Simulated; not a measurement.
# Na2As4In2K4, a composed functional: a self-consistent calculation at fixed positions

Program: an electronic-structure code (development build), plane waves with its own PAW datasets. The cell is strained, with displaced atoms. It was generated, and needn't be a real material.

## Input

Lengths are in Å, energies in eV and positions fractional. Keys for the starting density, mixing and convergence are left out.

```yaml
crystal:
  lattice:
    - [0.028763, -0.003373, 6.816526]
    - [6.76548, -0.036353, 0.028712]
    - [3.327319, 7.579045, -3.397708]
  atoms:
    - { symbol: Na, position: [0.247543, 0.993692, 0.00361] }
    - { symbol: Na, position: [0.740879, 0.995311, 0.002025] }
    - { symbol: As, position: [0.602749, 0.615519, 0.199464] }
    - { symbol: As, position: [0.406959, 0.387929, 0.803998] }
    - { symbol: As, position: [0.896258, 0.81794, 0.802669] }
    - { symbol: As, position: [0.101547, 0.185587, 0.209158] }
    - { symbol: In, position: [0.744241, 0.509043, 0.003328] }
    - { symbol: In, position: [0.251188, 0.502254, 0.000669] }
    - { symbol: K, position: [0.817204, 0.414295, 0.650793] }
    - { symbol: K, position: [0.175878, 0.582677, 0.355843] }
    - { symbol: K, position: [0.679137, 0.060599, 0.349539] }
    - { symbol: K, position: [0.330798, 0.933103, 0.649952] }
kpoints:
  mp_grid: { grid: [3, 3, 3], shift: [0.0, 0.5, 0.0] }
magnetization:
  spin_polarized: false
scf:
  occupations: { method: fermi_dirac }
  lower_state_search: "off"
hamiltonian:
  pseudopotentials: { kind: paw }
  xc: { exchange: pbe, correlation: pbe }
basis:
  ecutwfc: 420
```

## Result

- Free energy: -39750.0383 eV per cell, -3312.5032 eV per atom (its zero depends on the PAW datasets)
- Energy extrapolated to zero smearing: -39750.0378 eV per cell
- Valence electrons: 140
- k-points at the start of the run: 14
- Spin: not polarised

Electrons near each atom are the smooth valence density's integral over a sphere (radii in Å: Na 1.40, As 1.40, In 1.40, K 1.40). The spheres may overlap, only waves up to 11 Å⁻¹ are summed, and the values aren't ionic charges.

| Atom | Electrons |
|---|---|
| Na 1 | 8.33 |
| Na 2 | 8.35 |
| As 3 | 14.09 |
| As 4 | 14.06 |
| As 5 | 14.04 |
| As 6 | 14.00 |
| In 7 | 11.53 |
| In 8 | 11.49 |
| K 9 | 7.83 |
| K 10 | 7.83 |
| K 11 | 7.83 |
| K 12 | 7.84 |

Long-wave Fourier components of the smooth valence density, as the integral over the cell of the density times exp(-iG·r), in electrons:

| h k l | d, Å | Re | Im |
|---|---|---|---|
| 0 0 1 | 7.595 | 38.7 | -0.82 |
| 1 0 -1 | 6.221 | -0.80 | 1.91 |
| 1 0 0 | 6.217 | -1.72 | 1.16 |
| 0 1 0 | 6.205 | -14.7 | 1.59 |
| 0 1 1 | 6.155 | -15.4 | 1.67 |
| 1 1 0 | 4.822 | 0.16 | -0.19 |
| 1 -1 -1 | 4.782 | 0.75 | -0.22 |
| 1 1 -1 | 4.086 | 24.6 | -0.49 |
| 0 1 -1 | 4.075 | -1.96 | 1.83 |
| 1 0 -2 | 4.066 | -1.72 | -1.97 |
| 1 0 1 | 4.063 | -2.01 | -0.41 |
| 1 -1 0 | 4.059 | 25.3 | 0.32 |
| 1 1 1 | 4.056 | -24.6 | 2.03 |
| 1 -1 -2 | 4.034 | -23.0 | -2.21 |

This state isn't known to be the ground state.
